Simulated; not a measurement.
# SnTiSc, a composed functional: a self-consistent calculation at fixed positions

Program: an electronic-structure code (development build), plane waves with its own PAW datasets. The cell is a known structure type with other elements put in, then strained and with its atoms displaced. It was generated, and needn't be a real material.

## Input

Lengths are in Å, energies in eV and positions fractional. Keys for the starting density, mixing and convergence are left out.

```yaml
crystal:
  lattice:
    - [0.036263, 3.186151, 3.278523]
    - [3.168055, -0.015264, 3.330051]
    - [3.099904, 3.169528, 0.052886]
  atoms:
    - { symbol: Sn, position: [0.528105, 0.508289, 0.493489] }
    - { symbol: Ti, position: [0.976236, 0.010162, 0.03733], spin: 1.0 }
    - { symbol: Sc, position: [0.269166, 0.201961, 0.246907] }
kpoints:
  mp_grid: { grid: [3, 3, 3], shift: [0, 0, 0] }
magnetization:
  spin_polarized: true
scf:
  occupations: { method: fermi_dirac }
hamiltonian:
  pseudopotentials: { kind: paw }
  xc:
    exchange: pbe
    correlation: pbe
    exx: { coeff: 0.347, omega: 0.25 }
basis:
  ecutwfc: 420
```

## Result

The hybrid ran on the mesh above. Its free energy and density were then corrected to a 5×5×5 mesh, by adding the change that a PBE run showed between the two meshes.

- Free energy: -10663.8567 eV per cell, -3554.6189 eV per atom (its zero depends on the PAW datasets)
- Valence electrons: 37
- k-points at the start of the run: 14
- Spin: collinear
- Total spin moment of the cell: about 3.1 μB

Electrons near each atom are the smooth valence density's integral over a sphere (radii in Å: Sn 1.40, Ti 1.40, Sc 1.40). The spheres may overlap, only waves up to 11 Å⁻¹ are summed, and the values aren't ionic charges. The spin moments are the program's own, from other spheres that don't overlap.

| Atom | Electrons | Spin moment, μB |
|---|---|---|
| Sn 1 | 12.61 | -0.07 |
| Ti 2 | 10.87 | 1.74 |
| Sc 3 | 9.89 | 0.46 |

Long-wave Fourier components of the smooth valence density, as its integral over the cell times exp(-iG·r), in electrons:

| h k l | d, Å | Re | Im |
|---|---|---|---|
| 0 1 0 | 3.737 | 1.01 | -7.09 |
| 1 1 1 | 3.712 | -2.66 | 7.79 |
| 1 0 0 | 3.657 | -2.03 | -4.25 |
| 0 0 1 | 3.631 | -1.26 | -9.62 |
| 1 1 0 | 3.276 | 9.73 | -2.56 |
| 1 0 1 | 3.185 | 9.55 | -1.14 |
| 0 1 1 | 3.115 | 9.41 | -4.38 |
| 1 2 1 | 2.295 | 15.9 | -0.36 |
| 2 1 1 | 2.285 | 16.2 | -1.80 |
| 0 1 -1 | 2.283 | 16.5 | 1.77 |
| 1 -1 0 | 2.238 | 15.7 | -1.47 |
| 1 0 -1 | 2.221 | 15.6 | 0.17 |
| 1 1 2 | 2.216 | 15.6 | -1.92 |
| 1 2 0 | 1.981 | -1.83 | 5.00 |

This state isn't known to be the ground state.
